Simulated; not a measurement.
# F8Ag2Na2, r2SCAN with spin-orbit coupling: a self-consistent calculation at fixed positions

Program: an electronic-structure code (development build), plane waves with its own PAW datasets. The cell is strained, with displaced atoms. It was generated, and needn't be a real material.

## Input

Lengths are in Å, energies in eV and positions fractional. Keys for the starting density, mixing and convergence are left out.

```yaml
crystal:
  lattice:
    - [0.053369, 5.408644, 0.031103]
    - [5.327916, 0.053369, -0.065758]
    - [2.753314, 2.701364, -5.363891]
  atoms:
    - { symbol: F, position: [0.823008, 0.333347, 0.696273] }
    - { symbol: F, position: [0.386535, 0.491547, 0.687885] }
    - { symbol: F, position: [0.422248, 0.996121, 0.744391] }
    - { symbol: F, position: [0.941775, 0.81577, 0.753908] }
    - { symbol: F, position: [0.737343, 0.589762, 0.210469] }
    - { symbol: F, position: [0.200912, 0.71877, 0.241489] }
    - { symbol: F, position: [0.052354, 0.18041, 0.27417] }
    - { symbol: F, position: [0.566081, 0.060348, 0.193603] }
    - { symbol: Ag, position: [0.472055, 0.000178, 0.007291] }
    - { symbol: Ag, position: [0.016662, 0.524695, 0.980688] }
    - { symbol: Na, position: [0.219722, 0.255217, 0.531518] }
    - { symbol: Na, position: [0.72425, 0.726016, 0.535543] }
kpoints:
  mp_grid: { grid: [4, 4, 4], shift: [0.5, 0.0, 0.5] }
magnetization:
  noncollinear: true
  spin_orbit: true
scf:
  occupations: { method: fermi_dirac }
hamiltonian:
  pseudopotentials: { kind: paw_fr }
  xc: r2scan
basis:
  ecutwfc: 500
```

## Result

- Free energy: -24643.0138 eV per cell, -2053.5845 eV per atom (its zero depends on the PAW datasets)
- Energy extrapolated to zero smearing: -24643.0128 eV per cell
- Valence electrons: 112
- k-points at the start of the run: 32
- Spin: spinor wavefunctions, with every site's spin moment under 0.01 μB

Electrons near each atom are the smooth valence density's integral over a sphere (radii in Å: F 0.96, Ag 1.40, Na 1.40). The spheres may overlap, only waves up to 11 Å⁻¹ are summed, and the values aren't ionic charges.

| Atom | Electrons |
|---|---|
| F 1 | 6.70 |
| F 2 | 6.70 |
| F 3 | 6.77 |
| F 4 | 6.76 |
| F 5 | 6.74 |
| F 6 | 6.82 |
| F 7 | 6.66 |
| F 8 | 6.92 |
| Ag 9 | 19.61 |
| Ag 10 | 18.55 |
| Na 11 | 8.49 |
| Na 12 | 8.82 |

Long-wave Fourier components of the smooth valence density, as the integral over the cell of the density times exp(-iG·r), in electrons:

| h k l | d, Å | Re | Im |
|---|---|---|---|
| 0 0 1 | 5.345 | 15.1 | 4.48 |
| 1 0 0 | 4.848 | 0.35 | -2.70 |
| 0 1 1 | 4.814 | 6.04 | 1.18 |
| 1 0 1 | 4.803 | -2.40 | -2.98 |
| 0 1 0 | 4.722 | 0.11 | 3.85 |
| 1 1 1 | 3.833 | -24.7 | 5.11 |
| 1 -1 0 | 3.757 | -20.4 | -6.07 |
| 1 1 2 | 3.129 | -38.1 | 2.70 |
| 1 -1 -1 | 3.111 | -42.2 | -10.5 |
| 1 1 0 | 3.102 | -36.3 | -3.93 |
| 1 -1 1 | 3.038 | -36.7 | -4.01 |
| 0 1 2 | 2.995 | -4.71 | 0.31 |
| 1 0 -1 | 2.991 | -1.16 | -0.55 |
| 1 0 2 | 2.960 | 3.06 | 7.12 |

This state isn't known to be the ground state.
